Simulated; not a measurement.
# Sm2CuO4, r2SCAN: a self-consistent calculation at fixed positions

Program: an electronic-structure code (development build), plane waves with its own PAW datasets. The cell is a known structure type with other elements put in, at an estimated volume. It was generated, and needn't be a real material.

## Input

Lengths are in Å, energies in eV and positions fractional. Keys for the starting density, mixing and convergence are left out.

```yaml
crystal:
  lattice:
    - [0.0, 3.992809, 0.0]
    - [3.992809, 0.0, 0.0]
    - [1.996404, 1.996404, -6.161361]
  atoms:
    - { symbol: Sm, position: [0.35106, 0.35106, 0.29788] }
    - { symbol: Sm, position: [0.64894, 0.64894, 0.70212] }
    - { symbol: Cu, position: [0.0, 0.0, 0.0] }
    - { symbol: O, position: [0.5, 0.0, 0.0] }
    - { symbol: O, position: [0.0, 0.5, 0.0] }
    - { symbol: O, position: [0.75, 0.25, 0.5] }
    - { symbol: O, position: [0.25, 0.75, 0.5] }
  symmetry: { detect: false, time_reversal: true }
kpoints:
  mp_grid: { grid: [5, 5, 3], shift: [0.5, 0.5, 0.5] }
magnetization:
  spin_polarized: false
scf:
  occupations: { method: fermi_dirac, width: 0.0841 }
  lower_state_search: standard
hamiltonian:
  pseudopotentials: { kind: paw }
  xc: r2scan
basis:
  ecutwfc: 500
```

## Result

- Free energy: -25420.2997 eV per cell, -3631.4714 eV per atom (its zero depends on the PAW datasets)
- Valence electrons: 75
- Spin: not polarised

Electrons near each atom are the smooth valence density's integral over a sphere (radii in Å: Sm 1.40, Cu 1.40, O 0.95). The spheres may overlap, only waves up to 11 Å⁻¹ are summed, and the values aren't ionic charges.

| Atom | Electrons |
|---|---|
| Sm 1 | 13.59 |
| Sm 2 | 13.59 |
| Cu 3 | 18.83 |
| O 4 | 5.65 |
| O 5 | 5.65 |
| O 6 | 5.71 |
| O 7 | 5.71 |

Long-wave Fourier components of the smooth valence density, as its integral over the cell times exp(-iG·r), in electrons:

| h k l | d, Å | Re | Im |
|---|---|---|---|
| 0 0 1 | 6.161 | 9.62 | 0.00 |
| 0 1 0 | 3.798 | 3.38 | 0.00 |
| 1 0 0 | 3.798 | 3.38 | 0.00 |
| 0 1 1 | 3.798 | 3.38 | 0.00 |
| 1 0 1 | 3.798 | 3.38 | 0.00 |
| 0 0 2 | 3.081 | 18.6 | 0.00 |
| 0 1 -1 | 2.863 | 29.7 | 0.00 |
| 1 0 -1 | 2.863 | 29.7 | 0.00 |
| 0 1 2 | 2.863 | 29.7 | 0.00 |
| 1 0 2 | 2.863 | 29.7 | 0.00 |
| 1 -1 0 | 2.823 | 12.8 | 0.00 |
| 1 1 1 | 2.823 | 12.8 | 0.00 |
| 1 1 0 | 2.567 | 9.22 | -0.01 |
| 1 -1 1 | 2.567 | 9.22 | -0.01 |

This state isn't known to be the ground state.
